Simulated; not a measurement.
# Cd4As6I2, a composed functional: a self-consistent calculation at fixed positions

Program: an electronic-structure code (development build), plane waves with its own PAW datasets. The cell is a slab in vacuum. It was generated, and needn't be a real material.

## Input

Lengths are in Å, energies in eV and positions fractional. Keys for the starting density, mixing and convergence are left out.

```yaml
crystal:
  lattice:
    - [6.26973, 0.0, 0.0]
    - [-1.492163, 9.174013, 0.0]
    - [0.0, 0.0, 15.52419]
  atoms:
    - { symbol: Cd, position: [0.368371, 0.486133, 0.197024] }
    - { symbol: Cd, position: [0.889473, 0.277419, 0.030608] }
    - { symbol: Cd, position: [0.55683, 0.064507, 0.312457] }
    - { symbol: Cd, position: [0.110401, 0.914943, 0.134485] }
    - { symbol: As, position: [0.124836, 0.282181, 0.292298] }
    - { symbol: As, position: [0.926716, 0.564136, 0.019014] }
    - { symbol: As, position: [0.780324, 0.26755, 0.225784] }
    - { symbol: As, position: [0.075868, 0.625216, 0.14178] }
    - { symbol: As, position: [0.734268, 0.486143, 0.243009] }
    - { symbol: As, position: [0.214078, 0.059614, 0.255342] }
    - { symbol: I, position: [0.390126, 0.273291, 0.05115] }
    - { symbol: I, position: [0.641455, 0.89508, 0.135729] }
kpoints:
  mp_grid: { grid: [3, 2, 1], shift: [0.5, 0.0, 0.0] }
magnetization:
  spin_polarized: false
scf:
  occupations: { method: fermi_dirac }
  lower_state_search: "off"
hamiltonian:
  pseudopotentials: { kind: paw }
  xc: { exchange: r2scan, correlation: pbe }
basis:
  ecutwfc: 500
```

## Result

- Free energy: -77306.4644 eV per cell, -6442.2054 eV per atom (its zero depends on the PAW datasets)
- Energy extrapolated to zero smearing: -77306.3947 eV per cell
- Valence electrons: 204
- k-points at the start of the run: 4
- Spin: not polarised

Electrons near each atom are the smooth valence density's integral over a sphere (radii in Å: Cd 1.40, As 1.40, I 1.40). The spheres may overlap, only waves up to 11 Å⁻¹ are summed, and the values aren't ionic charges.

| Atom | Electrons |
|---|---|
| Cd 1 | 18.85 |
| Cd 2 | 18.55 |
| Cd 3 | 18.78 |
| Cd 4 | 18.75 |
| As 5 | 14.16 |
| As 6 | 14.11 |
| As 7 | 14.46 |
| As 8 | 14.28 |
| As 9 | 14.37 |
| As 10 | 14.45 |
| I 11 | 15.10 |
| I 12 | 15.10 |

Long-wave Fourier components of the smooth valence density, as its integral over the cell times exp(-iG·r), in electrons:

| h k l | d, Å | Re | Im |
|---|---|---|---|
| 0 0 1 | 15.524 | 80.4 | -144 |
| 0 1 0 | 9.174 | -6.89 | -43.0 |
| 0 1 1 | 7.898 | -46.2 | -8.28 |
| 0 1 -1 | 7.898 | 8.72 | -0.60 |
| 0 0 2 | 7.762 | -45.1 | -63.0 |
| 1 0 0 | 6.188 | 15.6 | -1.23 |
| 0 1 2 | 5.926 | 8.69 | 20.4 |
| 0 1 -2 | 5.926 | -31.0 | -2.09 |
| 1 0 1 | 5.748 | 17.4 | 3.55 |
| 1 0 -1 | 5.748 | 31.8 | 2.74 |
| 1 -1 0 | 5.561 | -20.7 | -15.7 |
| 1 -1 1 | 5.235 | -17.5 | -2.63 |
| 1 -1 -1 | 5.235 | -0.11 | -18.3 |
| 0 0 3 | 5.175 | 1.68 | 13.4 |

This state isn't known to be the ground state.
